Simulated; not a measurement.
# Tb2Ni2Mg3, LDA: a self-consistent calculation at fixed positions

Program: an electronic-structure code (development build), plane waves with its own PAW datasets. The cell is strained, with displaced atoms. It was generated, and needn't be a real material.

## Input

Lengths are in Å, energies in eV and positions fractional. Keys for the starting density, mixing and convergence are left out.

```yaml
crystal:
  lattice:
    - [4.089041, -0.002185, 0.010533]
    - [2.050343, -10.692778, -0.099383]
    - [-0.009684, -0.036112, -3.708542]
  atoms:
    - { symbol: Tb, position: [0.184941, 0.649306, 0.005737] }
    - { symbol: Tb, position: [0.827084, 0.350551, 0.999414] }
    - { symbol: Ni, position: [0.300849, 0.421389, 0.506074] }
    - { symbol: Ni, position: [0.722276, 0.57365, 0.50533] }
    - { symbol: Mg, position: [0.423434, 0.160481, 0.496596] }
    - { symbol: Mg, position: [0.575891, 0.843918, 0.495989] }
    - { symbol: Mg, position: [0.996442, 0.000236, 0.990208] }
kpoints:
  mp_grid: { grid: [5, 2, 5], shift: [0.5, 0.0, 0.0] }
magnetization:
  spin_polarized: false
scf:
  occupations: { method: fermi_dirac }
  lower_state_search: "off"
hamiltonian:
  pseudopotentials: { kind: paw }
  xc: lda
basis:
  ecutwfc: 420
```

## Result

- Free energy: -36710.7484 eV per cell, -5244.3926 eV per atom (its zero depends on the PAW datasets)
- Energy extrapolated to zero smearing: -36709.8703 eV per cell
- Valence electrons: 104
- k-points at the start of the run: 26
- Spin: not polarised

Electrons near each atom are the smooth valence density's integral over a sphere (radii in Å: Tb 1.40, Ni 1.38, Mg 1.40). The spheres may overlap, only waves up to 11 Å⁻¹ are summed, and the values aren't ionic charges.

| Atom | Electrons |
|---|---|
| Tb 1 | 16.86 |
| Tb 2 | 16.88 |
| Ni 3 | 17.56 |
| Ni 4 | 17.55 |
| Mg 5 | 8.87 |
| Mg 6 | 8.85 |
| Mg 7 | 8.83 |

Long-wave Fourier components of the smooth valence density, as its integral over the cell times exp(-iG·r), in electrons:

| h k l | d, Å | Re | Im |
|---|---|---|---|
| 0 1 0 | 10.690 | -32.5 | -0.66 |
| 0 2 0 | 5.345 | 11.0 | 0.76 |
| 1 1 0 | 4.017 | 0.30 | 0.24 |
| 1 0 0 | 4.015 | -1.58 | 0.24 |
| 0 0 1 | 3.708 | -10.8 | 0.76 |
| 0 3 0 | 3.563 | 13.5 | 0.45 |
| 1 2 0 | 3.549 | -0.01 | 0.33 |
| 1 -1 0 | 3.545 | -0.08 | -0.58 |
| 0 1 1 | 3.525 | 10.4 | 0.09 |
| 0 1 -1 | 3.482 | 9.43 | 0.90 |
| 0 2 1 | 3.075 | -10.5 | 0.58 |
| 0 2 -1 | 3.019 | -9.38 | -1.91 |
| 1 3 0 | 2.957 | 9.32 | -0.26 |
| 1 -2 0 | 2.954 | 9.70 | 2.48 |

This state isn't known to be the ground state.
